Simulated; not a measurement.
# F6CoSn, PBE +U: a self-consistent calculation at fixed positions

Program: an electronic-structure code (development build), plane waves with its own PAW datasets. The cell is strained, with displaced atoms. It was generated, and needn't be a real material.

## Input

Lengths are in Å, energies in eV and positions fractional. Keys for the starting density, mixing and convergence are left out.

```yaml
crystal:
  lattice:
    - [5.200355, 0.010108, 0.012558]
    - [-2.591424, 4.478049, -0.015868]
    - [0.005357, -2.998601, 4.602626]
  atoms:
    - { symbol: F, position: [0.471536, 0.257191, 0.253906] }
    - { symbol: F, position: [0.03434, 0.457232, 0.240989] }
    - { symbol: F, position: [0.795096, 0.849013, 0.228957] }
    - { symbol: F, position: [0.527423, 0.744815, 0.735432] }
    - { symbol: F, position: [0.976679, 0.562055, 0.751133] }
    - { symbol: F, position: [0.219909, 0.177022, 0.738882] }
    - { symbol: Co, position: [0.507334, 0.974332, 0.494028] }
    - { symbol: Sn, position: [0.019582, 0.020158, 0.97931] }
kpoints:
  mp_grid: { grid: [4, 5, 4], shift: [0.0, 0.5, 0.5] }
magnetization:
  spin_polarized: true
scf:
  occupations: { method: fermi_dirac }
hamiltonian:
  pseudopotentials: { kind: paw }
  xc: pbe
  hubbard:
    projectors: all-electron-ortho-atomic
    sites:
      - { species: Co, l: d, u_eff: 1.02 }
      - { species: F, l: p, u_eff: 0.0 }
    v: [{ species: [Co, F], l: [d, p], v: 0.22, r_cut: 2.629 }]
basis:
  ecutwfc: 420
```

## Result

- Free energy: -15999.2268 eV per cell, -1999.9033 eV per atom (its zero depends on the PAW datasets)
- Energy extrapolated to zero smearing: -15999.2267 eV per cell
- Valence electrons: 73
- k-points at the start of the run: 40
- Spin: collinear
- Total spin moment of the cell: about 3.0 μB

Electrons near each atom are the smooth valence density's integral over a sphere (radii in Å: F 0.96, Co 1.39, Sn 1.40). The spheres may overlap, only waves up to 11 Å⁻¹ are summed, and the values aren't ionic charges. The spin moments are the program's own, from other spheres that don't overlap.

| Atom | Electrons | Spin moment, μB |
|---|---|---|
| F 1 | 6.64 | 0.03 |
| F 2 | 6.69 | 0.03 |
| F 3 | 6.69 | 0.03 |
| F 4 | 6.64 | 0.05 |
| F 5 | 6.70 | 0.02 |
| F 6 | 6.72 | 0.02 |
| Co 7 | 15.55 | 2.65 |
| Sn 8 | 12.61 | 0.00 |

Long-wave Fourier components of the smooth valence density, as the integral over the cell of the density times exp(-iG·r), in electrons:

| h k l | d, Å | Re | Im |
|---|---|---|---|
| 0 0 1 | 4.596 | -3.98 | 0.78 |
| 1 0 0 | 4.286 | -1.23 | -1.17 |
| 0 1 -1 | 4.269 | 1.62 | -3.15 |
| 1 -1 0 | 4.262 | -0.06 | 3.06 |
| 1 -1 1 | 3.774 | 20.1 | -0.79 |
| 1 0 -1 | 3.768 | 16.3 | -1.98 |
| 0 1 0 | 3.751 | 16.8 | 1.20 |
| 1 0 1 | 2.741 | 26.6 | 0.48 |
| 0 1 -2 | 2.738 | 22.1 | -1.17 |
| 1 -1 -1 | 2.726 | 20.6 | -3.87 |
| 2 -1 0 | 2.600 | 5.96 | -3.70 |
| 1 1 -1 | 2.596 | 2.24 | 0.16 |
| 1 -2 1 | 2.587 | 6.14 | -3.98 |
| 1 -1 2 | 2.357 | -5.54 | 1.70 |

This state isn't known to be the ground state.
